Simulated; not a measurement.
# Ag2Sc2O4, PBE: a self-consistent calculation at fixed positions

Program: an electronic-structure code (development build), plane waves with its own PAW datasets. The cell matches entry 1509495 of the Crystallography Open Database, at 0.981 times its volume per atom.

## Input

Lengths are in Å, energies in eV and positions fractional. Keys for the starting density, mixing and convergence are left out.

```yaml
crystal:
  lattice:
    - [1.604821, 2.77963, 0.0]
    - [-1.604821, 2.77963, 0.0]
    - [0.0, 0.0, 12.296806]
  atoms:
    - { symbol: Ag, position: [0.3333, 0.3334, 0.25] }
    - { symbol: Ag, position: [0.6666, 0.6667, 0.75] }
    - { symbol: Sc, position: [0.0, 0.0, 0.0] }
    - { symbol: Sc, position: [0.0, 0.0, 0.5] }
    - { symbol: O, position: [0.3333, 0.3334, 0.0818] }
    - { symbol: O, position: [0.6666, 0.6667, 0.5818] }
    - { symbol: O, position: [0.3333, 0.3334, 0.4182] }
    - { symbol: O, position: [0.6667, 0.6667, 0.9182] }
kpoints:
  mp_grid: { grid: [6, 6, 2], shift: [0.0, 0.0, 0.5] }
magnetization:
  spin_polarized: false
scf:
  occupations: { method: cold, width: 0.104 }
  lower_state_search: "off"
hamiltonian:
  pseudopotentials: { kind: paw }
  xc: pbe
basis:
  ecutwfc: 420
```

## Result

- Free energy: -21730.7553 eV per cell, -2716.3444 eV per atom (its zero depends on the PAW datasets)
- Energy extrapolated to zero smearing: -21730.7553 eV per cell
- Valence electrons: 84
- k-points at the start of the run: 36
- Spin: not polarised

Electrons near each atom are the smooth valence density's integral over a sphere (radii in Å: Ag 1.40, Sc 1.40, O 0.95). The spheres may overlap, only waves up to 11 Å⁻¹ are summed, and the values aren't ionic charges.

| Atom | Electrons |
|---|---|
| Ag 1 | 18.11 |
| Ag 2 | 18.11 |
| Sc 3 | 10.08 |
| Sc 4 | 10.09 |
| O 5 | 5.74 |
| O 6 | 5.74 |
| O 7 | 5.74 |
| O 8 | 5.74 |

Long-wave Fourier components of the smooth valence density, as the integral over the cell of the density times exp(-iG·r), in electrons:

| h k l | d, Å | Re | Im |
|---|---|---|---|
| 0 0 2 | 6.148 | -3.75 | 0.00 |
| 0 0 4 | 3.074 | 30.2 | 0.00 |
| 1 0 0 | 2.780 | -8.70 | -0.01 |
| 0 1 0 | 2.780 | -8.70 | 0.01 |
| 1 1 0 | 2.780 | -8.69 | 0.00 |
| 0 1 1 | 2.711 | -27.3 | 0.01 |
| 0 1 -1 | 2.711 | 27.3 | -0.01 |
| 1 0 1 | 2.711 | -27.3 | -0.01 |
| 1 0 -1 | 2.711 | 27.3 | 0.01 |
| 1 1 1 | 2.711 | 27.3 | 0.00 |
| 1 1 -1 | 2.711 | -27.3 | 0.00 |
| 1 0 2 | 2.533 | 17.6 | 0.00 |
| 1 0 -2 | 2.533 | 17.6 | 0.00 |
| 0 1 2 | 2.533 | 17.6 | 0.00 |

This state isn't known to be the ground state.
